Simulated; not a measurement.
# SmHo3, PBE +U: a self-consistent calculation at fixed positions

Program: an electronic-structure code (development build), plane waves with its own PAW datasets. The cell is a known structure type with other elements put in, then strained and with its atoms displaced. It was generated, and needn't be a real material.

## Input

Lengths are in Å, energies in eV and positions fractional. Keys for the starting density, mixing and convergence are left out.

```yaml
crystal:
  lattice:
    - [4.538622, 0.005936, 0.013542]
    - [0.005936, 4.592527, -0.030403]
    - [0.013542, -0.030403, 4.560856]
  atoms:
    - { symbol: Sm, position: [0.007628, 0.004478, 0.007863] }
    - { symbol: Ho, position: [0.986178, 0.50061, 0.50096] }
    - { symbol: Ho, position: [0.494954, 0.986358, 0.488518] }
    - { symbol: Ho, position: [0.495514, 0.503152, 0.989838] }
kpoints:
  mp_grid: { grid: [4, 4, 4], shift: [0.0, 0.5, 0.5] }
magnetization:
  spin_polarized: true
scf:
  occupations: { method: fermi_dirac, width: 0.0166 }
hamiltonian:
  pseudopotentials: { kind: paw }
  xc: pbe
  hubbard:
    projectors: all-electron-ortho-atomic
    sites:
      - { species: Ho, l: f, u_eff: 3.76 }
      - { species: Sm, l: f, u_eff: 4.91 }
basis:
  ecutwfc: 420
```

## Result

- Free energy: -42197.9554 eV per cell, -10549.4888 eV per atom (its zero depends on the PAW datasets)
- Energy extrapolated to zero smearing: -42197.9522 eV per cell
- Valence electrons: 79
- k-points at the start of the run: 32
- Spin: collinear
- Total spin moment of the cell: about 2.3 μB

Electrons near each atom are the smooth valence density's integral over a sphere (radii in Å: Sm 1.40, Ho 1.40). The spheres may overlap, only waves up to 11 Å⁻¹ are summed, and the values aren't ionic charges. The spin moments are the program's own, from other spheres that don't overlap.

| Atom | Electrons | Spin moment, μB |
|---|---|---|
| Sm 1 | 14.14 | 5.83 |
| Ho 2 | 19.08 | -3.99 |
| Ho 3 | 19.09 | 4.11 |
| Ho 4 | 19.09 | -4.00 |

Long-wave Fourier components of the smooth valence density, as its integral over the cell times exp(-iG·r), in electrons:

| h k l | d, Å | Re | Im |
|---|---|---|---|
| 0 1 0 | 4.592 | -4.94 | 1.52 |
| 0 0 1 | 4.561 | -4.88 | -0.64 |
| 1 0 0 | 4.538 | -4.94 | -0.12 |
| 0 1 -1 | 3.258 | -4.64 | 1.21 |
| 1 1 0 | 3.232 | -4.56 | -3.39 |
| 1 0 1 | 3.227 | -4.70 | -1.86 |
| 1 -1 0 | 3.224 | -4.62 | -0.02 |
| 0 1 1 | 3.215 | -4.52 | -3.66 |
| 1 0 -1 | 3.207 | -4.62 | -1.34 |
| 1 -1 1 | 2.650 | 44.1 | 2.08 |
| 1 1 -1 | 2.643 | 44.1 | 0.75 |
| 1 1 1 | 2.631 | 43.6 | 3.13 |
| 1 -1 -1 | 2.616 | 43.6 | -0.32 |
| 0 2 0 | 2.296 | 38.5 | 0.95 |

A later search on this cell and these settings reached a lower state, so the state above isn't the ground state. An open f shell has many self-consistent states, and a run often ends in a higher one.
